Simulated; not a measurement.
# KBa2OsO6, r2SCAN: a self-consistent calculation at fixed positions

Program: an electronic-structure code (development build), plane waves with its own PAW datasets. The cell is a known structure type with other elements put in, at an estimated volume. It was generated, and needn't be a real material.

## Input

Lengths are in Å, energies in eV and positions fractional. Keys for the starting density, mixing and convergence are left out.

```yaml
crystal:
  lattice:
    - [0.0, 4.27276236, 4.27276236]
    - [4.27276236, 0.0, 4.27276236]
    - [4.27276236, 4.27276236, 0.0]
  atoms:
    - { symbol: K, position: [0.5, 0.5, 0.5] }
    - { symbol: Ba, position: [0.25, 0.25, 0.25] }
    - { symbol: Ba, position: [0.75, 0.75, 0.75] }
    - { symbol: Os, position: [0.0, 0.0, 0.0] }
    - { symbol: O, position: [0.767, 0.233, 0.233] }
    - { symbol: O, position: [0.233, 0.767, 0.233] }
    - { symbol: O, position: [0.233, 0.767, 0.767] }
    - { symbol: O, position: [0.767, 0.233, 0.767] }
    - { symbol: O, position: [0.233, 0.233, 0.767] }
    - { symbol: O, position: [0.767, 0.767, 0.233] }
kpoints:
  mp_grid: { grid: [4, 4, 4], shift: [0.0, 0.0, 0.0] }
magnetization:
  spin_polarized: false
scf:
  occupations: { method: fermi_dirac, width: 0.0301 }
  lower_state_search: "off"
hamiltonian:
  pseudopotentials: { kind: paw }
  xc: r2scan
basis:
  ecutwfc: 500
```

## Result

- Free energy: -28284.0847 eV per cell, -2828.4085 eV per atom (its zero depends on the PAW datasets)
- Energy extrapolated to zero smearing: -28284.0781 eV per cell
- Valence electrons: 81
- k-points at the start of the run: 8
- Spin: not polarised

Electrons near each atom are the smooth valence density's integral over a sphere (radii in Å: K 1.40, Ba 1.40, Os 1.40, O 0.95). The spheres may overlap, only waves up to 11 Å⁻¹ are summed, and the values aren't ionic charges.

| Atom | Electrons |
|---|---|
| K 1 | 8.32 |
| Ba 2 | 7.29 |
| Ba 3 | 7.29 |
| Os 4 | 15.18 |
| O 5 | 5.64 |
| O 6 | 5.64 |
| O 7 | 5.64 |
| O 8 | 5.64 |
| O 9 | 5.64 |
| O 10 | 5.64 |

Long-wave Fourier components of the smooth valence density, as its integral over the cell times exp(-iG·r), in electrons:

| h k l | d, Å | Re | Im |
|---|---|---|---|
| 0 1 0 | 4.934 | 8.79 | 0.00 |
| 1 0 0 | 4.934 | 8.79 | 0.00 |
| 1 1 1 | 4.934 | 8.79 | 0.00 |
| 0 0 1 | 4.934 | 8.79 | 0.00 |
| 0 1 1 | 4.273 | 17.9 | 0.00 |
| 1 0 1 | 4.273 | 17.9 | 0.00 |
| 1 1 0 | 4.273 | 17.9 | 0.00 |
| 0 1 -1 | 3.021 | 12.2 | 0.00 |
| 1 0 -1 | 3.021 | 12.2 | 0.00 |
| 1 1 2 | 3.021 | 12.2 | 0.00 |
| 1 2 1 | 3.021 | 12.2 | 0.00 |
| 1 -1 0 | 3.021 | 12.2 | 0.00 |
| 2 1 1 | 3.021 | 12.2 | 0.00 |
| 0 1 2 | 2.577 | 2.20 | 0.00 |

This state isn't known to be the ground state.
